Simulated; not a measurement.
# Cs2S4Cu6, a composed functional: a self-consistent calculation at fixed positions

Program: an electronic-structure code (development build), plane waves with its own PAW datasets. The cell is disordered. It was generated, and needn't be a real material.

## Input

Lengths are in Å, energies in eV and positions fractional. Keys for the starting density, mixing and convergence are left out.

```yaml
crystal:
  lattice:
    - [6.850528, -0.440968, -0.913161]
    - [0.025153, 5.433121, -1.105348]
    - [0.494296, 0.53046, 6.938822]
  atoms:
    - { symbol: Cs, position: [0.711568, 0.145141, 0.837432] }
    - { symbol: Cs, position: [0.785219, 0.768391, 0.330143] }
    - { symbol: S, position: [0.160677, 0.306772, 0.841367] }
    - { symbol: S, position: [0.430251, 0.918848, 0.096419] }
    - { symbol: Cu, position: [0.443801, 0.354574, 0.178653] }
    - { symbol: Cu, position: [0.069737, 0.288597, 0.166624] }
    - { symbol: Cu, position: [0.245604, 0.707672, 0.310864] }
    - { symbol: Cu, position: [0.11213, 0.884354, 0.9449] }
    - { symbol: Cu, position: [0.998124, 0.318125, 0.523383] }
    - { symbol: Cu, position: [0.303478, 0.070939, 0.575613] }
    - { symbol: S, position: [0.871731, 0.635031, 0.743376] }
    - { symbol: S, position: [0.478926, 0.685467, 0.627231] }
kpoints:
  mp_grid: { grid: [3, 4, 3], shift: [0.0, 0.5, 0.0] }
magnetization:
  spin_polarized: false
scf:
  occupations: { method: fermi_dirac, width: 0.0299 }
  lower_state_search: "off"
hamiltonian:
  pseudopotentials: { kind: paw }
  xc: { exchange: { rpw86: 0.7, b88: 0.3 }, correlation: pbe }
basis:
  ecutwfc: 420
```

## Result

- Free energy: -54968.0776 eV per cell, -4580.6731 eV per atom (its zero depends on the PAW datasets)
- Energy extrapolated to zero smearing: -54968.0774 eV per cell
- Valence electrons: 156
- k-points at the start of the run: 18
- Spin: not polarised

Electrons near each atom are the smooth valence density's integral over a sphere (radii in Å: Cs 1.40, S 1.32, Cu 1.40). The spheres may overlap, only waves up to 11 Å⁻¹ are summed, and the values aren't ionic charges.

| Atom | Electrons |
|---|---|
| Cs 1 | 6.79 |
| Cs 2 | 6.75 |
| S 3 | 5.26 |
| S 4 | 5.29 |
| Cu 5 | 18.23 |
| Cu 6 | 18.41 |
| Cu 7 | 18.34 |
| Cu 8 | 18.39 |
| Cu 9 | 18.39 |
| Cu 10 | 18.26 |
| S 11 | 5.25 |
| S 12 | 5.12 |

Long-wave Fourier components of the smooth valence density, as the integral over the cell of the density times exp(-iG·r), in electrons:

| h k l | d, Å | Re | Im |
|---|---|---|---|
| 0 0 1 | 6.906 | -3.29 | -21.2 |
| 1 0 0 | 6.904 | 21.9 | -49.8 |
| 0 1 0 | 5.498 | 4.07 | -18.4 |
| 1 0 -1 | 5.064 | 17.5 | -6.02 |
| 1 0 1 | 4.720 | -16.2 | 7.55 |
| 0 1 -1 | 4.592 | 7.94 | -17.9 |
| 1 -1 0 | 4.388 | -1.49 | -1.41 |
| 1 1 0 | 4.219 | -1.34 | -20.5 |
| 0 1 1 | 4.059 | 1.83 | 25.8 |
| 1 1 -1 | 3.847 | 7.56 | 32.3 |
| 1 -1 1 | 3.800 | 30.5 | -13.9 |
| 1 -1 -1 | 3.613 | -3.01 | -9.46 |
| 0 0 2 | 3.453 | -0.24 | -18.6 |
| 2 0 0 | 3.452 | 9.00 | -4.29 |

This state isn't known to be the ground state.
